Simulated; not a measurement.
# Mn12Y, PBE: a self-consistent calculation at fixed positions

Program: an electronic-structure code (development build), plane waves with its own PAW datasets. The cell is disordered. It was generated, and needn't be a real material.

## Input

Lengths are in Å, energies in eV and positions fractional. Keys for the starting density, mixing and convergence are left out.

```yaml
crystal:
  lattice:
    - [5.447388, -0.491279, -0.026735]
    - [-0.490314, 6.817784, 1.181617]
    - [0.24568, -0.609033, 5.214605]
  atoms:
    - { symbol: Mn, position: [0.343166, 0.722558, 0.916511] }
    - { symbol: Mn, position: [0.46633, 0.467708, 0.192779] }
    - { symbol: Mn, position: [0.395729, 0.049962, 0.060824] }
    - { symbol: Mn, position: [0.869975, 0.135742, 0.758107] }
    - { symbol: Mn, position: [0.14288, 0.193712, 0.366459] }
    - { symbol: Mn, position: [0.838631, 0.617763, 0.392132] }
    - { symbol: Mn, position: [0.776201, 0.660469, 0.849131] }
    - { symbol: Mn, position: [0.104244, 0.875623, 0.597788] }
    - { symbol: Mn, position: [0.715378, 0.221413, 0.308531] }
    - { symbol: Mn, position: [0.038251, 0.444389, 0.06526] }
    - { symbol: Mn, position: [0.782591, 0.914436, 0.142239] }
    - { symbol: Mn, position: [0.555955, 0.915163, 0.551594] }
    - { symbol: "Y", position: [0.461722, 0.353617, 0.702083] }
kpoints:
  mp_grid: { grid: [4, 3, 4], shift: [0.0, 0.0, 0.0] }
magnetization:
  spin_polarized: false
scf:
  occupations: { method: fermi_dirac }
  lower_state_search: "off"
hamiltonian:
  pseudopotentials: { kind: paw }
  xc: pbe
basis:
  ecutwfc: 420
```

## Result

- Free energy: -50624.4380 eV per cell, -3894.1875 eV per atom (its zero depends on the PAW datasets)
- Energy extrapolated to zero smearing: -50624.0128 eV per cell
- Valence electrons: 191
- k-points at the start of the run: 26
- Spin: not polarised

Electrons near each atom are the smooth valence density's integral over a sphere (radii in Å: Mn 1.40, Y 1.40). The spheres may overlap, only waves up to 11 Å⁻¹ are summed, and the values aren't ionic charges.

| Atom | Electrons |
|---|---|
| Mn 1 | 14.72 |
| Mn 2 | 14.81 |
| Mn 3 | 14.54 |
| Mn 4 | 14.53 |
| Mn 5 | 14.79 |
| Mn 6 | 14.61 |
| Mn 7 | 14.77 |
| Mn 8 | 14.60 |
| Mn 9 | 14.93 |
| Mn 10 | 14.70 |
| Mn 11 | 14.67 |
| Mn 12 | 14.62 |
| Y 13 | 9.22 |

Long-wave Fourier components of the smooth valence density, as its integral over the cell times exp(-iG·r), in electrons:

| h k l | d, Å | Re | Im |
|---|---|---|---|
| 0 1 0 | 6.835 | 11.0 | 2.32 |
| 1 0 0 | 5.389 | -1.78 | 18.9 |
| 0 0 1 | 5.239 | 7.36 | -12.9 |
| 1 -1 0 | 4.613 | 3.90 | 2.36 |
| 0 1 1 | 4.286 | -37.1 | 15.8 |
| 0 1 -1 | 4.041 | 6.87 | -3.54 |
| 1 1 0 | 3.933 | -8.06 | -2.17 |
| 1 0 1 | 3.877 | -4.69 | -4.68 |
| 1 0 -1 | 3.647 | -13.0 | -10.2 |
| 1 -1 1 | 3.481 | -9.34 | 9.41 |
| 1 -1 -1 | 3.443 | -7.83 | 17.9 |
| 0 2 0 | 3.418 | 2.30 | -5.62 |
| 1 1 1 | 3.273 | 0.35 | 19.3 |
| 1 -2 0 | 3.125 | -24.9 | 10.0 |

This state isn't known to be the ground state.
